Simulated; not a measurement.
# WCu2Se4, PBE: a self-consistent calculation at fixed positions

Program: an electronic-structure code (development build), plane waves with its own PAW datasets. The cell is a known structure type with other elements put in, then strained and with its atoms displaced. It was generated, and needn't be a real material.

## Input

Lengths are in Å, energies in eV and positions fractional. Keys for the starting density, mixing and convergence are left out.

```yaml
crystal:
  lattice:
    - [0.216014, 5.787083, -0.228052]
    - [5.397295, 0.216014, -0.137077]
    - [2.933411, 3.212429, -5.600407]
  atoms:
    - { symbol: W, position: [0.994597, 0.996969, 0.997033] }
    - { symbol: Cu, position: [0.005229, 0.499871, 0.99973] }
    - { symbol: Cu, position: [0.495418, 0.981336, 0.998309] }
    - { symbol: Se, position: [0.362888, 0.348378, 0.761844] }
    - { symbol: Se, position: [0.654056, 0.115405, 0.237846] }
    - { symbol: Se, position: [0.857288, 0.879634, 0.775192] }
    - { symbol: Se, position: [0.131236, 0.636569, 0.248653] }
kpoints:
  mp_grid: { grid: [4, 4, 4], shift: [0.0, 0.0, 0.0] }
magnetization:
  spin_polarized: false
scf:
  occupations: { method: fermi_dirac }
  lower_state_search: "off"
hamiltonian:
  pseudopotentials: { kind: paw }
  xc: pbe
basis:
  ecutwfc: 420
```

## Result

- Free energy: -45512.1657 eV per cell, -6501.7380 eV per atom (its zero depends on the PAW datasets)
- Energy extrapolated to zero smearing: -45512.1639 eV per cell
- Valence electrons: 116
- k-points at the start of the run: 36
- Spin: not polarised

Electrons near each atom are the smooth valence density's integral over a sphere (radii in Å: W 1.40, Cu 1.40, Se 1.40). The spheres may overlap, only waves up to 11 Å⁻¹ are summed, and the values aren't ionic charges.

| Atom | Electrons |
|---|---|
| W 1 | 12.96 |
| Cu 2 | 18.90 |
| Cu 3 | 19.12 |
| Se 4 | 15.35 |
| Se 5 | 15.44 |
| Se 6 | 15.36 |
| Se 7 | 15.22 |

Long-wave Fourier components of the smooth valence density, as its integral over the cell times exp(-iG·r), in electrons:

| h k l | d, Å | Re | Im |
|---|---|---|---|
| 0 0 1 | 5.401 | 50.1 | 0.25 |
| 1 0 1 | 5.251 | 12.2 | -0.97 |
| 1 0 0 | 4.931 | 11.9 | 0.83 |
| 0 1 1 | 4.904 | 15.3 | 3.25 |
| 0 1 0 | 4.734 | 13.6 | 1.71 |
| 1 1 1 | 4.088 | -22.5 | -4.45 |
| 1 -1 0 | 3.794 | -22.3 | 5.27 |
| 1 1 2 | 3.405 | -24.5 | -47.9 |
| 1 0 2 | 3.163 | 6.71 | 0.47 |
| 1 -1 1 | 3.132 | -18.5 | 46.3 |
| 1 1 0 | 3.131 | -22.8 | 42.9 |
| 1 -1 -1 | 3.078 | -22.0 | -41.1 |
| 0 1 2 | 3.056 | 3.00 | 3.38 |
| 1 0 -1 | 2.955 | 6.41 | 2.32 |

This state isn't known to be the ground state.
